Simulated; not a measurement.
# Ge, r2SCAN: a self-consistent calculation at fixed positions

Program: an electronic-structure code (development build), plane waves with its own PAW datasets. The system is an isolated atom, molecule or cluster in a periodic box.

## Input

Lengths are in Å, energies in eV and positions fractional. Keys for the starting density, mixing and convergence are left out.

```yaml
crystal:
  lattice:
    - [8.537866, 0.0, 0.0]
    - [0.0, 8.750356, 0.0]
    - [0.0, 0.0, 10.969522]
  atoms:
    - { symbol: Ge, position: [0.276119, 0.338036, 0.638817] }
kpoints:
  mp_grid: { grid: [1, 1, 1], shift: [0.0, 0.0, 0.0] }
magnetization:
  spin_polarized: false
scf:
  occupations: { method: fermi_dirac }
  lower_state_search: "off"
hamiltonian:
  pseudopotentials: { kind: paw }
  xc: r2scan
basis:
  ecutwfc: 500
```

## Result

- Free energy: -4298.1740 eV per cell, -4298.1740 eV per atom (its zero depends on the PAW datasets)
- Energy extrapolated to zero smearing: -4297.9831 eV per cell
- Valence electrons: 14
- k-points at the start of the run: 1
- Spin: not polarised

Electrons near each atom are the smooth valence density's integral over a sphere (radii in Å: Ge 1.40). The spheres may overlap, only waves up to 11 Å⁻¹ are summed, and the values aren't ionic charges.

| Atom | Electrons |
|---|---|
| Ge 1 | 12.31 |

Long-wave Fourier components of the smooth valence density, as its integral over the cell times exp(-iG·r), in electrons:

| h k l | d, Å | Re | Im |
|---|---|---|---|
| 0 0 1 | 10.970 | -8.65 | 10.3 |
| 0 1 0 | 8.750 | -6.92 | -11.2 |
| 1 0 0 | 8.538 | -2.15 | -13.0 |
| 0 1 1 | 6.841 | 12.6 | 1.84 |
| 0 1 -1 | 6.841 | -3.99 | 12.1 |
| 1 0 1 | 6.738 | 10.9 | 6.46 |
| 1 0 -1 | 6.738 | -8.25 | 9.64 |
| 1 1 0 | 6.111 | -9.38 | 8.18 |
| 1 -1 0 | 6.111 | 11.5 | 4.72 |
| 0 0 2 | 5.485 | -2.09 | -11.9 |
| 1 1 1 | 5.338 | -0.23 | -12.1 |
| 1 1 -1 | 5.338 | 11.9 | 1.86 |
| 1 -1 1 | 5.338 | -10.7 | 5.60 |
| 1 -1 -1 | 5.338 | -3.67 | -11.5 |

This state isn't known to be the ground state.
